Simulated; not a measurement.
# RhCu2, RPBE: a self-consistent calculation at fixed positions

Program: an electronic-structure code (development build), plane waves with its own PAW datasets. The cell is a known structure type with other elements put in, then strained and with its atoms displaced. It was generated, and needn't be a real material.

## Input

Lengths are in Å, energies in eV and positions fractional. Keys for the starting density, mixing and convergence are left out.

```yaml
crystal:
  lattice:
    - [3.849702, 0.050632, -0.015624]
    - [0.050632, 3.940521, -0.039714]
    - [-0.010293, -0.026162, 2.52296]
  atoms:
    - { symbol: Rh, position: [0.017285, 0.992288, 0.996479] }
    - { symbol: Cu, position: [0.00052, 0.500412, 0.497392] }
    - { symbol: Cu, position: [0.507475, 0.990457, 0.464321] }
kpoints:
  mp_grid: { grid: [5, 5, 7], shift: [0.5, 0.5, 0.0] }
magnetization:
  spin_polarized: false
scf:
  occupations: { method: fermi_dirac, width: 0.0158 }
  lower_state_search: "off"
hamiltonian:
  pseudopotentials: { kind: paw }
  xc: rpbe
basis:
  ecutwfc: 420
```

## Result

- Free energy: -19668.5467 eV per cell, -6556.1822 eV per atom (its zero depends on the PAW datasets)
- Energy extrapolated to zero smearing: -19668.5459 eV per cell
- Valence electrons: 55
- k-points at the start of the run: 88
- Spin: not polarised

Electrons near each atom are the smooth valence density's integral over a sphere (radii in Å: Rh 1.40, Cu 1.40). The spheres may overlap, only waves up to 11 Å⁻¹ are summed, and the values aren't ionic charges.

| Atom | Electrons |
|---|---|
| Rh 1 | 17.09 |
| Cu 2 | 19.16 |
| Cu 3 | 19.31 |

Long-wave Fourier components of the smooth valence density, as its integral over the cell times exp(-iG·r), in electrons:

| h k l | d, Å | Re | Im |
|---|---|---|---|
| 0 1 0 | 3.939 | 12.8 | 1.63 |
| 1 0 0 | 3.849 | 12.6 | -0.68 |
| 1 1 0 | 2.789 | -18.1 | -0.70 |
| 1 -1 0 | 2.718 | -18.0 | -0.05 |
| 0 0 1 | 2.522 | -17.1 | -2.98 |
| 0 1 -1 | 2.144 | 7.55 | 1.93 |
| 1 0 -1 | 2.117 | 6.76 | -3.89 |
| 0 1 1 | 2.105 | 7.65 | -2.65 |
| 1 0 1 | 2.102 | 6.97 | 1.31 |
| 0 2 0 | 1.969 | 28.8 | 1.91 |
| 2 0 0 | 1.924 | 28.0 | -2.44 |
| 1 1 -1 | 1.890 | 27.5 | -3.02 |
| 1 -1 1 | 1.857 | 27.1 | 0.62 |
| 1 1 1 | 1.853 | 26.9 | 2.39 |

This state isn't known to be the ground state.
